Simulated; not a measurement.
# O4Rh2, PBE: a self-consistent calculation at fixed positions

Program: an electronic-structure code (development build), plane waves with its own PAW datasets. The cell is strained, with displaced atoms. It was generated, and needn't be a real material.

## Input

Lengths are in Å, energies in eV and positions fractional. Keys for the starting density, mixing and convergence are left out.

```yaml
crystal:
  lattice:
    - [4.519715, -0.02701, -0.018345]
    - [-0.02701, 4.487873, -0.019958]
    - [-0.012627, -0.013738, 3.095763]
  atoms:
    - { symbol: O, position: [0.298845, 0.317809, 0.048835] }
    - { symbol: O, position: [0.181656, 0.787822, 0.539671] }
    - { symbol: O, position: [0.673748, 0.703279, 0.978621] }
    - { symbol: O, position: [0.792814, 0.183846, 0.524676] }
    - { symbol: Rh, position: [0.965277, 0.024148, 0.0229] }
    - { symbol: Rh, position: [0.505673, 0.513664, 0.574557] }
kpoints:
  mp_grid: { grid: [4, 4, 6], shift: [0.0, 0.0, 0.5] }
magnetization:
  spin_polarized: false
scf:
  occupations: { method: fermi_dirac }
  lower_state_search: "off"
hamiltonian:
  pseudopotentials: { kind: paw }
  xc: pbe
basis:
  ecutwfc: 420
```

## Result

- Free energy: -15068.6954 eV per cell, -2511.4492 eV per atom (its zero depends on the PAW datasets)
- Energy extrapolated to zero smearing: -15068.6374 eV per cell
- Valence electrons: 58
- k-points at the start of the run: 48
- Spin: not polarised

Electrons near each atom are the smooth valence density's integral over a sphere (radii in Å: O 0.95, Rh 1.40). The spheres may overlap, only waves up to 11 Å⁻¹ are summed, and the values aren't ionic charges.

| Atom | Electrons |
|---|---|
| O 1 | 5.68 |
| O 2 | 5.63 |
| O 3 | 5.88 |
| O 4 | 5.79 |
| Rh 5 | 16.97 |
| Rh 6 | 17.41 |

Long-wave Fourier components of the smooth valence density, as its integral over the cell times exp(-iG·r), in electrons:

| h k l | d, Å | Re | Im |
|---|---|---|---|
| 1 0 0 | 4.519 | -0.70 | 3.24 |
| 0 1 0 | 4.487 | -0.42 | -0.33 |
| 1 -1 0 | 3.204 | 23.1 | 5.94 |
| 1 1 0 | 3.165 | 24.0 | 0.84 |
| 0 0 1 | 3.096 | 1.01 | 4.35 |
| 1 0 -1 | 2.564 | 12.6 | 5.94 |
| 0 1 -1 | 2.559 | 14.4 | 2.65 |
| 1 0 1 | 2.544 | 10.1 | -3.40 |
| 0 1 1 | 2.538 | 9.28 | -6.41 |
| 2 0 0 | 2.260 | 5.03 | 1.09 |
| 0 2 0 | 2.244 | 4.73 | -4.00 |
| 1 -1 1 | 2.227 | 12.5 | 4.20 |
| 1 1 -1 | 2.227 | -11.8 | -4.07 |
| 1 -1 -1 | 2.225 | 11.6 | 2.51 |

This state isn't known to be the ground state.
